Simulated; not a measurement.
# P2ZrH2O6, r2SCAN: a self-consistent calculation at fixed positions

Program: an electronic-structure code (development build), plane waves with its own PAW datasets. The cell is a slab in vacuum. It was generated, and needn't be a real material.

## Input

Lengths are in Å, energies in eV and positions fractional. Keys for the starting density, mixing and convergence are left out.

```yaml
crystal:
  lattice:
    - [5.572454, 0.0, 0.0]
    - [-2.881817, 4.786919, 0.0]
    - [0.0, 0.0, 21.43931812]
  atoms:
    - { symbol: P, position: [0.333556, 0.668588, 0.42198422] }
    - { symbol: P, position: [0.673836, 0.331958, 0.52692283] }
    - { symbol: Zr, position: [0.009563, 0.988232, 0.60353217] }
    - { symbol: H, position: [0.339604, 0.656882, 0.48779932] }
    - { symbol: H, position: [0.677413, 0.334558, 0.45852352] }
    - { symbol: O, position: [0.186083, 0.820125, 0.39908472] }
    - { symbol: O, position: [0.184631, 0.36617, 0.39646783] }
    - { symbol: O, position: [0.646069, 0.818232, 0.39681859] }
    - { symbol: O, position: [0.833331, 0.179057, 0.54640249] }
    - { symbol: O, position: [0.832534, 0.634537, 0.54787772] }
    - { symbol: O, position: [0.374383, 0.177382, 0.55008454] }
kpoints:
  mp_grid: { grid: [4, 4, 1], shift: [0.5, 0.0, 0.0] }
magnetization:
  spin_polarized: false
scf:
  occupations: { method: fermi_dirac }
  lower_state_search: "off"
hamiltonian:
  pseudopotentials: { kind: paw }
  xc: r2scan
efield:
  axis: 3
  dipole_correction: true
basis:
  ecutwfc: 500
```

## Result

- Free energy: -9152.8908 eV per cell, -832.0810 eV per atom (its zero depends on the PAW datasets)
- Energy extrapolated to zero smearing: -9152.7408 eV per cell
- Valence electrons: 60
- k-points at the start of the run: 8
- Spin: not polarised

Electrons near each atom are the smooth valence density's integral over a sphere (radii in Å: P 1.39, Zr 1.40, H 0.66, O 0.95). The spheres may overlap, only waves up to 11 Å⁻¹ are summed, and the values aren't ionic charges.

| Atom | Electrons |
|---|---|
| P 1 | 8.38 |
| P 2 | 8.55 |
| Zr 3 | 9.84 |
| H 4 | 0.79 |
| H 5 | 0.68 |
| O 6 | 5.69 |
| O 7 | 5.66 |
| O 8 | 5.61 |
| O 9 | 5.85 |
| O 10 | 5.94 |
| O 11 | 5.94 |

Long-wave Fourier components of the smooth valence density, as its integral over the cell times exp(-iG·r), in electrons:

| h k l | d, Å | Re | Im |
|---|---|---|---|
| 0 0 1 | 21.439 | -51.7 | -0.34 |
| 0 0 2 | 10.720 | 30.8 | -0.52 |
| 0 0 3 | 7.146 | -6.20 | 3.68 |
| 0 0 4 | 5.360 | -12.9 | -9.25 |
| 1 -1 0 | 4.858 | 6.21 | -1.11 |
| 0 1 0 | 4.787 | 6.85 | 0.78 |
| 1 0 0 | 4.774 | 7.48 | -0.59 |
| 1 -1 1 | 4.738 | 3.21 | 6.96 |
| 1 -1 -1 | 4.738 | -11.8 | -3.05 |
| 0 1 1 | 4.672 | 1.24 | 5.85 |
| 0 1 -1 | 4.672 | -11.3 | -4.94 |
| 1 0 1 | 4.660 | -11.8 | 4.79 |
| 1 0 -1 | 4.660 | 0.49 | -6.05 |
| 1 -1 2 | 4.425 | -12.7 | -11.7 |

This state isn't known to be the ground state.
